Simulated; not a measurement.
# Cs4Cd4Cl12, a composed functional: a self-consistent calculation at fixed positions

Program: an electronic-structure code (development build), plane waves with its own PAW datasets. The cell is a crystal's, with a point defect. It was generated, and needn't be a real material.

## Input

Lengths are in Å, energies in eV and positions fractional. Keys for the starting density, mixing and convergence are left out.

```yaml
crystal:
  lattice:
    - [10.511841, 5.217781, -0.001654]
    - [-0.011679, 10.458919, 0.060522]
    - [-0.015957, 0.030261, 5.279583]
  atoms:
    - { symbol: Cs, position: [0.006841, 0.990414, 0.927482] }
    - { symbol: Cs, position: [0.981006, 0.495272, 0.055752] }
    - { symbol: Cs, position: [0.516671, 0.224489, 0.982718] }
    - { symbol: Cs, position: [0.488477, 0.747442, 0.965398] }
    - { symbol: Cd, position: [0.247754, 0.13398, 0.493989] }
    - { symbol: Cl, position: [0.258374, 0.65436, 0.507893] }
    - { symbol: Cd, position: [0.731193, 0.404849, 0.448697] }
    - { symbol: Cd, position: [0.745168, 0.871563, 0.462867] }
    - { symbol: Cl, position: [0.992154, 0.250871, 0.519425] }
    - { symbol: Cl, position: [0.015956, 0.711781, 0.500571] }
    - { symbol: Cl, position: [0.488749, 0.00523, 0.533524] }
    - { symbol: Cl, position: [0.513028, 0.501685, 0.44678] }
    - { symbol: Cl, position: [0.248392, 0.374408, 0.543668] }
    - { symbol: Cl, position: [0.2815, 0.847325, 0.523643] }
    - { symbol: Cl, position: [0.747891, 0.13399, 0.453853] }
    - { symbol: Cl, position: [0.741781, 0.628196, 0.522081] }
    - { symbol: Cl, position: [0.279611, 0.120978, 0.971825] }
    - { symbol: Cl, position: [0.236247, 0.649374, 0.938918] }
    - { symbol: Cl, position: [0.704704, 0.37375, 0.028008] }
    - { symbol: Cd, position: [0.722388, 0.915316, 0.879802] }
kpoints:
  mp_grid: { grid: [2, 2, 4], shift: [0.0, 0.0, 0.0] }
magnetization:
  spin_polarized: false
scf:
  occupations: { method: gaussian, width: 0.0157 }
  lower_state_search: "off"
hamiltonian:
  pseudopotentials: { kind: paw }
  xc: { exchange: r2scan, correlation: pbe }
basis:
  ecutwfc: 500
```

## Result

- Free energy: -68839.0460 eV per cell, -3441.9523 eV per atom (its zero depends on the PAW datasets)
- Energy extrapolated to zero smearing: -68839.0457 eV per cell
- Valence electrons: 200
- k-points at the start of the run: 12
- Spin: not polarised

Electrons near each atom are the smooth valence density's integral over a sphere (radii in Å: Cs 1.40, Cd 1.40, Cl 1.28). The spheres may overlap, only waves up to 11 Å⁻¹ are summed, and the values aren't ionic charges.

| Atom | Electrons |
|---|---|
| Cs 1 | 6.69 |
| Cs 2 | 6.69 |
| Cs 3 | 6.71 |
| Cs 4 | 6.70 |
| Cd 5 | 18.57 |
| Cl 6 | 6.19 |
| Cd 7 | 18.86 |
| Cd 8 | 18.81 |
| Cl 9 | 6.25 |
| Cl 10 | 6.19 |
| Cl 11 | 6.27 |
| Cl 12 | 6.36 |
| Cl 13 | 6.23 |
| Cl 14 | 6.28 |
| Cl 15 | 6.23 |
| Cl 16 | 6.31 |
| Cl 17 | 6.27 |
| Cl 18 | 6.16 |
| Cl 19 | 6.36 |
| Cd 20 | 18.90 |

Long-wave Fourier components of the smooth valence density, as its integral over the cell times exp(-iG·r), in electrons:

| h k l | d, Å | Re | Im |
|---|---|---|---|
| 1 0 0 | 10.518 | -10.4 | 25.2 |
| 0 1 0 | 9.373 | 17.3 | 0.41 |
| 1 1 0 | 9.357 | -17.1 | -1.56 |
| 1 -1 0 | 5.830 | 8.99 | -1.50 |
| 2 1 0 | 5.818 | -18.5 | 2.45 |
| 0 0 1 | 5.279 | -48.2 | 8.26 |
| 2 0 0 | 5.259 | -64.2 | -11.6 |
| 1 2 0 | 5.229 | -64.5 | 15.0 |
| 1 0 -1 | 4.730 | -6.44 | -1.49 |
| 1 0 1 | 4.707 | 3.24 | -3.57 |
| 0 2 0 | 4.686 | 6.39 | 16.2 |
| 2 2 0 | 4.678 | 5.89 | -24.8 |
| 0 1 1 | 4.626 | -5.66 | 23.9 |
| 1 1 1 | 4.613 | -3.48 | 8.76 |

This state isn't known to be the ground state.
